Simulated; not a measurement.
# Cu6Sb2S8, a composed functional: a self-consistent calculation at fixed positions

Program: an electronic-structure code (development build), plane waves with its own PAW datasets. The cell is a known structure type with other elements put in, at an estimated volume. It was generated, and needn't be a real material.

## Input

Lengths are in Å, energies in eV and positions fractional. Keys for the starting density, mixing and convergence are left out.

```yaml
crystal:
  lattice:
    - [7.51879873, 0.0, 0.0]
    - [0.0, 6.50678401, 0.0]
    - [0.0, 0.0, 6.23326652]
  atoms:
    - { symbol: Cu, position: [0.0, 0.167, 0.5] }
    - { symbol: Cu, position: [0.5, 0.833, 0.0] }
    - { symbol: Cu, position: [0.249, 0.331, 0.0] }
    - { symbol: Cu, position: [0.251, 0.669, 0.5] }
    - { symbol: Cu, position: [0.751, 0.331, 0.0] }
    - { symbol: Cu, position: [0.749, 0.669, 0.5] }
    - { symbol: Sb, position: [0.0, 0.834, 0.0] }
    - { symbol: Sb, position: [0.5, 0.166, 0.5] }
    - { symbol: S, position: [0.0, 0.832, 0.374] }
    - { symbol: S, position: [0.5, 0.168, 0.874] }
    - { symbol: S, position: [0.0, 0.167, 0.874] }
    - { symbol: S, position: [0.5, 0.833, 0.374] }
    - { symbol: S, position: [0.249, 0.332, 0.376] }
    - { symbol: S, position: [0.251, 0.668, 0.876] }
    - { symbol: S, position: [0.751, 0.332, 0.376] }
    - { symbol: S, position: [0.749, 0.668, 0.876] }
kpoints:
  mp_grid: { grid: [3, 3, 3], shift: [0.0, 0.5, 0.5] }
magnetization:
  spin_polarized: false
scf:
  occupations: { method: gaussian, width: 0.0878 }
  lower_state_search: "off"
hamiltonian:
  pseudopotentials: { kind: paw }
  xc: { exchange: { pbe: 0.75, rpw86: 0.25 }, correlation: lyp }
basis:
  ecutwfc: 420
```

## Result

- Free energy: -60038.4291 eV per cell, -3752.4018 eV per atom (its zero depends on the PAW datasets)
- Energy extrapolated to zero smearing: -60038.4291 eV per cell
- Valence electrons: 192
- k-points at the start of the run: 8
- Spin: not polarised

Electrons near each atom are the smooth valence density's integral over a sphere (radii in Å: Cu 1.40, Sb 1.40, S 1.32). The spheres may overlap, only waves up to 11 Å⁻¹ are summed, and the values aren't ionic charges.

| Atom | Electrons |
|---|---|
| Cu 1 | 18.81 |
| Cu 2 | 18.81 |
| Cu 3 | 18.78 |
| Cu 4 | 18.78 |
| Cu 5 | 18.78 |
| Cu 6 | 18.78 |
| Sb 7 | 13.53 |
| Sb 8 | 13.53 |
| S 9 | 5.54 |
| S 10 | 5.54 |
| S 11 | 5.55 |
| S 12 | 5.55 |
| S 13 | 5.53 |
| S 14 | 5.53 |
| S 15 | 5.53 |
| S 16 | 5.53 |

Long-wave Fourier components of the smooth valence density, as its integral over the cell times exp(-iG·r), in electrons:

| h k l | d, Å | Re | Im |
|---|---|---|---|
| 0 1 0 | 6.507 | -3.84 | 0.00 |
| 1 1 0 | 4.920 | 0.00 | -9.63 |
| 1 -1 0 | 4.920 | 0.00 | 9.63 |
| 1 0 1 | 4.799 | -10.2 | -0.07 |
| 1 0 -1 | 4.799 | -10.2 | 0.07 |
| 0 1 1 | 4.501 | 0.17 | -9.67 |
| 0 1 -1 | 4.501 | -0.17 | -9.67 |
| 1 1 1 | 3.862 | -5.56 | -0.02 |
| 1 1 -1 | 3.862 | -5.56 | 0.02 |
| 1 -1 1 | 3.862 | -5.56 | -0.02 |
| 1 -1 -1 | 3.862 | -5.56 | 0.02 |
| 2 0 0 | 3.759 | -11.4 | 0.00 |
| 2 1 0 | 3.255 | 65.8 | 0.00 |
| 2 -1 0 | 3.255 | 65.8 | 0.00 |

This state isn't known to be the ground state.
